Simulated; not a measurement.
# Ca4B4, a composed functional: a self-consistent calculation at fixed positions

Program: an electronic-structure code (development build), plane waves with its own PAW datasets. The cell is a known structure type with other elements put in, at an estimated volume, with no exact symmetry. It was generated, and needn't be a real material.

## Input

Lengths are in Å, energies in eV and positions fractional. Keys for the starting density, mixing and convergence are left out.

```yaml
crystal:
  lattice:
    - [4.00775639, -0.03866496, -0.0289528]
    - [2.06155977, -6.04475925, -0.04047136]
    - [0.04319407, -0.02599496, -6.01875118]
  atoms:
    - { symbol: Ca, position: [0.44924, 0.104606, 0.7562] }
    - { symbol: Ca, position: [0.55457, 0.887981, 0.254495] }
    - { symbol: B, position: [0.09818, 0.812697, 0.937281] }
    - { symbol: B, position: [0.904826, 0.19609, 0.444625] }
    - { symbol: B, position: [0.902567, 0.190362, 0.05797] }
    - { symbol: B, position: [0.09311, 0.801926, 0.558212] }
    - { symbol: Ca, position: [0.729237, 0.548475, 0.747009] }
    - { symbol: Ca, position: [0.28861, 0.453518, 0.244733] }
kpoints:
  mp_grid: { grid: [5, 3, 3], shift: [0.5, 0.0, 0.5] }
magnetization:
  spin_polarized: false
scf:
  occupations: { method: fermi_dirac, width: 0.0309 }
  lower_state_search: "off"
hamiltonian:
  pseudopotentials: { kind: paw }
  xc: { exchange: r2scan, correlation: pbe }
basis:
  ecutwfc: 500
```

## Result

- Free energy: -7909.3564 eV per cell, -988.6696 eV per atom (its zero depends on the PAW datasets)
- Energy extrapolated to zero smearing: -7909.3463 eV per cell
- Valence electrons: 52
- k-points at the start of the run: 23
- Spin: not polarised

Electrons near each atom are the smooth valence density's integral over a sphere (radii in Å: Ca 1.40, B 1.15). The spheres may overlap, only waves up to 11 Å⁻¹ are summed, and the values aren't ionic charges.

| Atom | Electrons |
|---|---|
| Ca 1 | 8.53 |
| Ca 2 | 8.52 |
| B 3 | 2.39 |
| B 4 | 2.37 |
| B 5 | 2.39 |
| B 6 | 2.40 |
| Ca 7 | 8.52 |
| Ca 8 | 8.51 |

Long-wave Fourier components of the smooth valence density, as its integral over the cell times exp(-iG·r), in electrons:

| h k l | d, Å | Re | Im |
|---|---|---|---|
| 0 1 0 | 6.024 | 0.66 | 0.40 |
| 0 0 1 | 6.018 | 0.15 | 0.12 |
| 0 1 1 | 4.276 | 2.09 | -0.18 |
| 0 1 -1 | 4.240 | -1.77 | -0.72 |
| 1 1 0 | 3.824 | -7.71 | -0.04 |
| 1 0 0 | 3.781 | -8.75 | 0.31 |
| 1 1 1 | 3.252 | 6.76 | -0.36 |
| 1 0 1 | 3.217 | -6.91 | 0.23 |
| 1 1 -1 | 3.204 | -6.57 | 1.09 |
| 1 0 -1 | 3.186 | 6.54 | -1.09 |
| 0 2 0 | 3.012 | 7.18 | 0.02 |
| 0 0 2 | 3.009 | -18.2 | 0.18 |
| 1 2 0 | 2.864 | -2.80 | -0.49 |
| 1 -1 0 | 2.810 | -2.15 | -0.07 |

This state isn't known to be the ground state.
